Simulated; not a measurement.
# PdMg2, a composed functional: a self-consistent calculation at fixed positions

Program: an electronic-structure code (development build), plane waves with its own PAW datasets. The cell is a crystal's, with a point defect. It was generated, and needn't be a real material.

## Input

Lengths are in Å, energies in eV and positions fractional. Keys for the starting density, mixing and convergence are left out.

```yaml
crystal:
  lattice:
    - [-0.013173, 3.450121, 3.517746]
    - [3.533837, -0.040687, 3.545259]
    - [3.542265, 3.486061, -0.049114]
  atoms:
    - { symbol: Pd, position: [0.995363, 0.973313, 0.013083], spin: 1.0 }
    - { symbol: Mg, position: [0.224142, 0.232655, 0.282917] }
    - { symbol: Mg, position: [0.74593, 0.755828, 0.741424] }
kpoints:
  mp_grid: { grid: [3, 3, 3], shift: [0, 0, 0] }
magnetization:
  spin_polarized: true
scf:
  occupations: { method: cold, width: 0.0197 }
hamiltonian:
  pseudopotentials: { kind: paw }
  xc: { preset: r2scan0, exx: 0.115 }
basis:
  ecutwfc: 500
```

## Result

The hybrid ran on the mesh above. Its free energy and density were then corrected to a 5×5×5 mesh, by adding the change that an r2SCAN run showed between the two meshes.

- Free energy: -10837.8886 eV per cell, -3612.6295 eV per atom (its zero depends on the PAW datasets)
- Valence electrons: 38
- k-points at the start of the run: 14
- Spin: collinear
- Total spin moment of the cell: about 0.0 μB

Electrons near each atom are the smooth valence density's integral over a sphere (radii in Å: Pd 1.40, Mg 1.40). The spheres may overlap, only waves up to 11 Å⁻¹ are summed, and the values aren't ionic charges. The spin moments are the program's own, from other spheres that don't overlap.

| Atom | Electrons | Spin moment, μB |
|---|---|---|
| Pd 1 | 17.15 | 0.02 |
| Mg 2 | 8.66 | 0.01 |
| Mg 3 | 8.66 | 0.01 |

Long-wave Fourier components of the smooth valence density, as its integral over the cell times exp(-iG·r), in electrons:

| h k l | d, Å | Re | Im |
|---|---|---|---|
| 0 0 1 | 4.111 | 12.1 | -1.01 |
| 0 1 0 | 4.098 | 15.2 | 2.43 |
| 1 0 0 | 4.055 | 15.2 | 0.50 |
| 1 1 1 | 4.035 | 13.8 | 1.61 |
| 1 1 0 | 3.555 | -1.82 | 0.65 |
| 0 1 1 | 3.545 | -1.87 | 1.74 |
| 1 0 1 | 3.488 | -1.87 | -0.96 |
| 1 0 -1 | 2.518 | 22.4 | 3.27 |
| 0 1 -1 | 2.517 | 22.3 | 3.87 |
| 1 2 1 | 2.503 | 22.4 | 3.91 |
| 1 -1 0 | 2.488 | 22.6 | -0.60 |
| 1 1 2 | 2.484 | 22.6 | 0.02 |
| 2 1 1 | 2.463 | 22.3 | 3.28 |
| 1 1 -1 | 2.156 | 11.1 | 2.94 |

This state isn't known to be the ground state.
